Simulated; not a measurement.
# Tl4Sr2Se6, r2SCAN: a self-consistent calculation at fixed positions

Program: an electronic-structure code (development build), plane waves with its own PAW datasets. The cell is a known structure type with other elements put in, at an estimated volume. It was generated, and needn't be a real material.

## Input

Lengths are in Å, energies in eV and positions fractional. Keys for the starting density, mixing and convergence are left out.

```yaml
crystal:
  lattice:
    - [8.541831, 0.0, 0.0]
    - [0.0, 4.062816, 0.0]
    - [-1.442688, 0.0, 10.993862]
  atoms:
    - { symbol: Tl, position: [0.06374, 0.25, 0.66029] }
    - { symbol: Tl, position: [0.93626, 0.75, 0.33971] }
    - { symbol: Tl, position: [0.75009, 0.25, 0.00227] }
    - { symbol: Tl, position: [0.24991, 0.75, 0.99773] }
    - { symbol: Sr, position: [0.41111, 0.25, 0.33548] }
    - { symbol: Sr, position: [0.58889, 0.75, 0.66452] }
    - { symbol: Se, position: [0.1362, 0.25, 0.1927] }
    - { symbol: Se, position: [0.8638, 0.75, 0.8073] }
    - { symbol: Se, position: [0.4565, 0.25, 0.7868] }
    - { symbol: Se, position: [0.5435, 0.75, 0.2132] }
    - { symbol: Se, position: [0.6888, 0.25, 0.51506] }
    - { symbol: Se, position: [0.3112, 0.75, 0.48494] }
kpoints:
  mp_grid: { grid: [2, 5, 2], shift: [0.0, 0.0, 0.0] }
magnetization:
  spin_polarized: false
scf:
  occupations: { method: gaussian, width: 0.0446 }
  lower_state_search: "off"
hamiltonian:
  pseudopotentials: { kind: paw }
  xc: r2scan
basis:
  ecutwfc: 500
```

## Result

- Free energy: -85819.3323 eV per cell, -7151.6110 eV per atom (its zero depends on the PAW datasets)
- Energy extrapolated to zero smearing: -85819.3236 eV per cell
- Valence electrons: 168
- k-points at the start of the run: 12
- Spin: not polarised

Electrons near each atom are the smooth valence density's integral over a sphere (radii in Å: Tl 1.40, Sr 1.40, Se 1.40). The spheres may overlap, only waves up to 11 Å⁻¹ are summed, and the values aren't ionic charges.

| Atom | Electrons |
|---|---|
| Tl 1 | 11.12 |
| Tl 2 | 11.12 |
| Tl 3 | 11.13 |
| Tl 4 | 11.13 |
| Sr 5 | 8.31 |
| Sr 6 | 8.31 |
| Se 7 | 14.92 |
| Se 8 | 14.92 |
| Se 9 | 14.94 |
| Se 10 | 14.94 |
| Se 11 | 14.97 |
| Se 12 | 14.97 |

Long-wave Fourier components of the smooth valence density, as its integral over the cell times exp(-iG·r), in electrons:

| h k l | d, Å | Re | Im |
|---|---|---|---|
| 0 0 1 | 10.994 | -10.9 | 0.00 |
| 1 0 0 | 8.469 | -14.0 | 0.00 |
| 1 0 -1 | 7.176 | 23.3 | 0.00 |
| 1 0 1 | 6.323 | -7.86 | 0.00 |
| 0 0 2 | 5.497 | -14.2 | 0.00 |
| 1 0 -2 | 4.912 | 3.33 | 0.00 |
| 1 0 2 | 4.359 | -7.19 | 0.00 |
| 2 0 0 | 4.235 | -0.07 | 0.00 |
| 2 0 -1 | 4.136 | 9.52 | 0.00 |
| 0 1 1 | 3.811 | 7.28 | 0.00 |
| 0 1 -1 | 3.811 | -7.28 | 0.00 |
| 2 0 1 | 3.790 | -19.0 | 0.00 |
| 0 0 3 | 3.665 | -16.3 | 0.00 |
| 1 1 0 | 3.663 | 1.67 | 0.00 |

This state isn't known to be the ground state.
